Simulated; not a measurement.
# Ce6I4B4, a composed functional: a self-consistent calculation at fixed positions

Program: an electronic-structure code (development build), plane waves with its own PAW datasets. The cell is a known structure type with other elements put in, then strained and with its atoms displaced. It was generated, and needn't be a real material.

## Input

Lengths are in Å, energies in eV and positions fractional. Keys for the starting density, mixing and convergence are left out.

```yaml
crystal:
  lattice:
    - [0.007587, 4.096381, -0.018669]
    - [9.333821, -2.030837, 0.066786]
    - [-3.330362, 2.087632, -10.002569]
  atoms:
    - { symbol: Ce, position: [0.481066, 0.638441, 0.702965] }
    - { symbol: Ce, position: [0.525749, 0.368061, 0.305967] }
    - { symbol: Ce, position: [0.239401, 0.710782, 0.208112] }
    - { symbol: Ce, position: [0.724651, 0.317464, 0.792871] }
    - { symbol: Ce, position: [0.238899, 0.967551, 0.612709] }
    - { symbol: Ce, position: [0.771991, 0.036817, 0.388287] }
    - { symbol: I, position: [0.830518, 0.629698, 0.918368] }
    - { symbol: I, position: [0.162478, 0.326214, 0.050855] }
    - { symbol: I, position: [0.552376, 0.967349, 0.844065] }
    - { symbol: I, position: [0.423185, 0.030893, 0.168609] }
    - { symbol: B, position: [0.719636, 0.735764, 0.422103] }
    - { symbol: B, position: [0.343177, 0.251663, 0.578889] }
    - { symbol: B, position: [0.126964, 0.599761, 0.45815] }
    - { symbol: B, position: [0.980302, 0.390532, 0.544254] }
kpoints:
  mp_grid: { grid: [5, 2, 2], shift: [0.5, 0.5, 0.5] }
magnetization:
  spin_polarized: false
scf:
  occupations: { method: fermi_dirac }
  lower_state_search: "off"
hamiltonian:
  pseudopotentials: { kind: paw }
  xc: { exchange: rpw86, correlation: pbe }
basis:
  ecutwfc: 420
```

## Result

- Free energy: -70697.8819 eV per cell, -5049.8487 eV per atom (its zero depends on the PAW datasets)
- Energy extrapolated to zero smearing: -70697.1383 eV per cell
- Valence electrons: 152
- k-points at the start of the run: 10
- Spin: not polarised

Electrons near each atom are the smooth valence density's integral over a sphere (radii in Å: Ce 1.40, I 1.40, B 1.15). The spheres may overlap, only waves up to 11 Å⁻¹ are summed, and the values aren't ionic charges.

| Atom | Electrons |
|---|---|
| Ce 1 | 9.33 |
| Ce 2 | 9.28 |
| Ce 3 | 9.30 |
| Ce 4 | 9.38 |
| Ce 5 | 9.37 |
| Ce 6 | 9.39 |
| I 7 | 15.27 |
| I 8 | 15.16 |
| I 9 | 15.22 |
| I 10 | 15.25 |
| B 11 | 2.27 |
| B 12 | 2.32 |
| B 13 | 2.24 |
| B 14 | 2.25 |

Long-wave Fourier components of the smooth valence density, as its integral over the cell times exp(-iG·r), in electrons:

| h k l | d, Å | Re | Im |
|---|---|---|---|
| 0 0 1 | 9.972 | 17.8 | 2.47 |
| 0 1 0 | 8.839 | 8.01 | -1.89 |
| 0 1 -1 | 8.022 | 2.02 | 2.79 |
| 0 1 1 | 5.757 | -17.1 | -6.66 |
| 0 1 -2 | 5.104 | -2.02 | -0.58 |
| 0 0 2 | 4.986 | -12.2 | 5.33 |
| 0 2 -1 | 4.631 | -6.37 | -2.51 |
| 0 2 0 | 4.420 | 12.7 | -0.52 |
| 0 2 -2 | 4.011 | -9.00 | -4.51 |
| 1 -1 1 | 3.970 | -5.00 | -1.31 |
| 1 0 0 | 3.967 | -20.7 | -2.18 |
| 1 0 1 | 3.871 | -17.2 | -1.69 |
| 1 -1 0 | 3.848 | -16.0 | -4.44 |
| 0 1 2 | 3.845 | -17.5 | -8.98 |

This state isn't known to be the ground state.
